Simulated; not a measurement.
# S2CoMn, revPBE: a self-consistent calculation at fixed positions

Program: an electronic-structure code (development build), plane waves with its own PAW datasets. The cell is a known structure type with other elements put in, at an estimated volume. It was generated, and needn't be a real material.

## Input

Lengths are in Å, energies in eV and positions fractional. Keys for the starting density, mixing and convergence are left out.

```yaml
crystal:
  lattice:
    - [1.74638112, 3.02482033, 0.0]
    - [-1.74638112, 3.02482033, 0.0]
    - [0.0, -2.01654352, 6.24792128]
  atoms:
    - { symbol: S, position: [0.735, 0.735, 0.205] }
    - { symbol: S, position: [0.2579, 0.2579, 0.7737] }
    - { symbol: Co, position: [0.8517, 0.8517, 0.5551], spin: 3, spin_axis: [1.0, 0.0, 0.0] }
    - { symbol: Mn, position: [0.0, 0.0, 0.0], spin: 4.5, spin_axis: [-0.5, 0.86602, 0.0] }
kpoints:
  mp_grid: { grid: [6, 6, 3], shift: [0.0, 0.0, 0.0] }
magnetization:
  noncollinear: true
  spin_orbit: false
scf:
  occupations: { method: fermi_dirac }
hamiltonian:
  pseudopotentials: { kind: paw }
  xc: revpbe
basis:
  ecutwfc: 420
```

## Result

- Free energy: -10842.2775 eV per cell, -2710.5694 eV per atom (its zero depends on the PAW datasets)
- Energy extrapolated to zero smearing: -10842.2223 eV per cell
- Valence electrons: 44
- k-points at the start of the run: 34
- Spin: spinor wavefunctions
- Total spin moment of the cell: about (-1.3, 1.3, 0.0) μB

Electrons near each atom are the smooth valence density's integral over a sphere (radii in Å: S 1.32, Co 1.39, Mn 1.40). The spheres may overlap, only waves up to 11 Å⁻¹ are summed, and the values aren't ionic charges. The spin moments are the program's own, under a smooth weight round each atom that overlaps its neighbours', so an atom can show some of a neighbour's spin and they needn't add up to the total.

| Atom | Electrons | Spin moment (x, y, z), μB |
|---|---|---|
| S 1 | 5.53 | -0.01, 0.01, 0.00 |
| S 2 | 5.51 | 0.02, -0.02, 0.00 |
| Co 3 | 16.48 | 1.20, -1.21, 0.00 |
| Mn 4 | 14.48 | -2.33, 2.34, 0.00 |

Long-wave Fourier components of the smooth valence density, as its integral over the cell times exp(-iG·r), in electrons:

| h k l | d, Å | Re | Im |
|---|---|---|---|
| 0 0 1 | 6.248 | 0.90 | 5.41 |
| 0 0 2 | 3.124 | 15.4 | -8.85 |
| 0 1 0 | 2.986 | 17.4 | 10.0 |
| 1 0 0 | 2.986 | 17.4 | 10.0 |
| 1 1 -1 | 2.986 | 17.4 | -10.0 |
| 0 1 -1 | 2.879 | 1.73 | -11.5 |
| 1 0 -1 | 2.879 | 1.73 | -11.5 |
| 1 1 0 | 2.879 | 1.73 | 11.5 |
| 0 1 1 | 2.541 | 3.25 | -6.00 |
| 1 0 1 | 2.541 | 3.25 | -6.00 |
| 1 1 -2 | 2.541 | 3.25 | 6.00 |
| 0 1 -2 | 2.354 | 7.06 | 10.9 |
| 1 0 -2 | 2.354 | 7.06 | 10.9 |
| 1 1 1 | 2.354 | 7.06 | -10.9 |

This state isn't known to be the ground state.
